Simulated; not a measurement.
# TlSe, PBE: a self-consistent calculation at fixed positions

Program: an electronic-structure code (development build), plane waves with its own PAW datasets. The cell is a known structure type with other elements put in, at an estimated volume. It was generated, and needn't be a real material.

## Input

Lengths are in Å, energies in eV and positions fractional. Keys for the starting density, mixing and convergence are left out.

```yaml
crystal:
  lattice:
    - [0.0, 3.151926, 3.151926]
    - [3.151926, 0.0, 3.151926]
    - [3.151926, 3.151926, 0.0]
  atoms:
    - { symbol: Tl, position: [0.0, 0.0, 0.0] }
    - { symbol: Se, position: [0.25, 0.25, 0.25] }
kpoints:
  mp_grid: { grid: [5, 5, 5], shift: [0.0, 0.0, 0.0] }
magnetization:
  spin_polarized: false
scf:
  occupations: { method: fermi_dirac, width: 0.0438 }
  lower_state_search: "off"
hamiltonian:
  pseudopotentials: { kind: paw }
  xc: pbe
basis:
  ecutwfc: 420
```

## Result

- Free energy: -16913.2501 eV per cell, -8456.6251 eV per atom (its zero depends on the PAW datasets)
- Energy extrapolated to zero smearing: -16913.2386 eV per cell
- Valence electrons: 29
- k-points at the start of the run: 10
- Spin: not polarised

Electrons near each atom are the smooth valence density's integral over a sphere (radii in Å: Tl 1.40, Se 1.40). The spheres may overlap, only waves up to 11 Å⁻¹ are summed, and the values aren't ionic charges.

| Atom | Electrons |
|---|---|
| Tl 1 | 11.33 |
| Se 2 | 15.03 |

Long-wave Fourier components of the smooth valence density, as its integral over the cell times exp(-iG·r), in electrons:

| h k l | d, Å | Re | Im |
|---|---|---|---|
| 0 0 1 | 3.639 | 8.25 | -12.2 |
| 0 1 0 | 3.639 | 8.25 | -12.2 |
| 1 0 0 | 3.639 | 8.25 | -12.2 |
| 1 1 1 | 3.639 | 8.25 | 12.2 |
| 0 1 1 | 3.152 | -3.94 | 0.00 |
| 1 0 1 | 3.152 | -3.94 | 0.00 |
| 1 1 0 | 3.152 | -3.94 | 0.00 |
| 0 1 -1 | 2.229 | 13.3 | 0.00 |
| 1 0 -1 | 2.229 | 13.3 | 0.00 |
| 1 1 2 | 2.229 | 13.3 | 0.00 |
| 1 2 1 | 2.229 | 13.3 | 0.00 |
| 1 -1 0 | 2.229 | 13.3 | 0.00 |
| 2 1 1 | 2.229 | 13.3 | 0.00 |
| 0 1 2 | 1.901 | 3.43 | 7.36 |

This state isn't known to be the ground state.
